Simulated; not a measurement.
# Ni2Sb2, a composed functional: a self-consistent calculation at fixed positions

Program: an electronic-structure code (development build), plane waves with its own PAW datasets. The cell matches entry 1538728 of the Crystallography Open Database, at 1.030 times its volume per atom.

## Input

Lengths are in Å, energies in eV and positions fractional. Keys for the starting density, mixing and convergence are left out.

```yaml
crystal:
  lattice:
    - [3.974666, 0.0, 0.0]
    - [-1.987333, 3.442162, 0.0]
    - [0.0, 0.0, 5.187773]
  atoms:
    - { symbol: Ni, position: [0.0, 0.0, 0.0], spin: 2.0 }
    - { symbol: Ni, position: [0.0, 0.0, 0.5], spin: 2.0 }
    - { symbol: Sb, position: [0.3333, 0.6667, 0.25] }
    - { symbol: Sb, position: [0.6666, 0.3333, 0.75] }
kpoints:
  mp_grid: { grid: [5, 5, 4], shift: [0, 0, 0] }
magnetization:
  spin_polarized: true
scf:
  occupations: { method: cold, width: 0.0855 }
hamiltonian:
  pseudopotentials: { kind: paw }
  xc:
    exchange: pbe
    correlation: pbe
    exx: { coeff: 0.337, omega: 0.152 }
basis:
  ecutwfc: 420
```

## Result

- Free energy: -24655.9182 eV per cell, -6163.9795 eV per atom (its zero depends on the PAW datasets)
- Energy extrapolated to zero smearing: -24655.9185 eV per cell
- Valence electrons: 66
- k-points at the start of the run: 27
- Spin: collinear
- Total spin moment of the cell: about 0.9 μB

Electrons near each atom are the smooth valence density's integral over a sphere (radii in Å: Ni 1.38, Sb 1.40). The spheres may overlap, only waves up to 11 Å⁻¹ are summed, and the values aren't ionic charges. The spin moments are the program's own, from other spheres that don't overlap.

| Atom | Electrons | Spin moment, μB |
|---|---|---|
| Ni 1 | 17.84 | 0.57 |
| Ni 2 | 17.83 | 0.60 |
| Sb 3 | 13.21 | -0.06 |
| Sb 4 | 13.21 | -0.06 |

Long-wave Fourier components of the smooth valence density, as its integral over the cell times exp(-iG·r), in electrons:

| h k l | d, Å | Re | Im |
|---|---|---|---|
| 0 1 0 | 3.442 | 19.2 | 0.00 |
| 1 0 0 | 3.442 | 19.2 | 0.00 |
| 1 -1 0 | 3.442 | 19.2 | 0.00 |
| 0 1 1 | 2.868 | 14.7 | 0.00 |
| 0 1 -1 | 2.868 | -14.7 | 0.00 |
| 1 0 1 | 2.868 | -14.7 | 0.00 |
| 1 0 -1 | 2.868 | 14.7 | 0.00 |
| 1 -1 1 | 2.868 | 14.7 | 0.00 |
| 1 -1 -1 | 2.868 | -14.7 | 0.00 |
| 0 0 2 | 2.594 | 9.71 | 0.00 |
| 0 1 2 | 2.072 | 27.7 | 0.00 |
| 0 1 -2 | 2.072 | 27.8 | 0.00 |
| 1 0 2 | 2.072 | 27.7 | 0.00 |
| 1 0 -2 | 2.072 | 27.8 | 0.00 |

This state isn't known to be the ground state.
